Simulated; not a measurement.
# Cr2Mn2F10, a composed functional: a self-consistent calculation at fixed positions

Program: an electronic-structure code (development build), plane waves with its own PAW datasets. The cell is a slab in vacuum. It was generated, and needn't be a real material.

## Input

Lengths are in Å, energies in eV and positions fractional. Keys for the starting density, mixing and convergence are left out.

```yaml
crystal:
  lattice:
    - [7.581011, 0.0, 0.0]
    - [-0.580286, -5.503637, 0.0]
    - [0.0, 0.0, 21.20651825]
  atoms:
    - { symbol: Cr, position: [0.298168, 0.338153, 0.59917984] }
    - { symbol: Cr, position: [0.642837, 0.165653, 0.48695511] }
    - { symbol: Mn, position: [0.30635, 0.565242, 0.43093922] }
    - { symbol: Mn, position: [0.958304, 0.760628, 0.54285152] }
    - { symbol: F, position: [0.49679, 0.193136, 0.56367119] }
    - { symbol: F, position: [0.778001, 0.135896, 0.40788411] }
    - { symbol: F, position: [0.067636, 0.842973, 0.45302717] }
    - { symbol: F, position: [0.74057, 0.924204, 0.5393583] }
    - { symbol: F, position: [0.209502, 0.476718, 0.51988037] }
    - { symbol: F, position: [0.536488, 0.39763, 0.43825182] }
    - { symbol: F, position: [0.12136, 0.306358, 0.40082016] }
    - { symbol: F, position: [0.477446, 0.881172, 0.447971] }
    - { symbol: F, position: [0.156589, 0.020253, 0.57405076] }
    - { symbol: F, position: [0.801226, 0.451267, 0.52577614] }
kpoints:
  mp_grid: { grid: [3, 3, 1], shift: [0.5, 0.5, 0.0] }
magnetization:
  spin_polarized: false
scf:
  occupations: { method: fermi_dirac, width: 0.05 }
  lower_state_search: "off"
hamiltonian:
  pseudopotentials: { kind: paw }
  xc:
    exchange: { pbe: { weight: 1.0, kappa: 1.095, mu: 0.1894 } }
    correlation: lda
efield:
  axis: 3
  dipole_correction: true
basis:
  ecutwfc: 420
```

## Result

- Free energy: -22774.2422 eV per cell, -1626.7316 eV per atom (its zero depends on the PAW datasets)
- Energy extrapolated to zero smearing: -22774.0804 eV per cell
- Valence electrons: 128
- k-points at the start of the run: 5
- Spin: not polarised

Electrons near each atom are the smooth valence density's integral over a sphere (radii in Å: Cr 1.40, Mn 1.40, F 0.96). The spheres may overlap, only waves up to 11 Å⁻¹ are summed, and the values aren't ionic charges.

| Atom | Electrons |
|---|---|
| Cr 1 | 13.14 |
| Cr 2 | 13.60 |
| Mn 3 | 13.98 |
| Mn 4 | 14.15 |
| F 5 | 6.72 |
| F 6 | 6.57 |
| F 7 | 6.58 |
| F 8 | 6.71 |
| F 9 | 6.67 |
| F 10 | 6.69 |
| F 11 | 6.56 |
| F 12 | 6.66 |
| F 13 | 6.67 |
| F 14 | 6.68 |

Long-wave Fourier components of the smooth valence density, as its integral over the cell times exp(-iG·r), in electrons:

| h k l | d, Å | Re | Im |
|---|---|---|---|
| 0 0 1 | 21.206 | -117 | -0.82 |
| 0 0 2 | 10.603 | 88.3 | 1.41 |
| 1 0 0 | 7.539 | -3.54 | -10.8 |
| 1 0 1 | 7.104 | 6.00 | 9.91 |
| 1 0 -1 | 7.104 | 0.60 | 4.57 |
| 0 0 3 | 7.069 | -50.1 | -1.37 |
| 1 0 2 | 6.144 | -5.64 | -4.39 |
| 1 0 -2 | 6.144 | 0.53 | 8.24 |
| 0 1 0 | 5.504 | -3.88 | -14.5 |
| 0 1 1 | 5.327 | 4.30 | 13.8 |
| 0 1 -1 | 5.327 | 1.47 | 8.26 |
| 0 0 4 | 5.302 | 12.9 | 0.23 |
| 1 0 3 | 5.157 | 1.43 | -1.90 |
| 1 0 -3 | 5.157 | 1.20 | -24.3 |

This state isn't known to be the ground state.
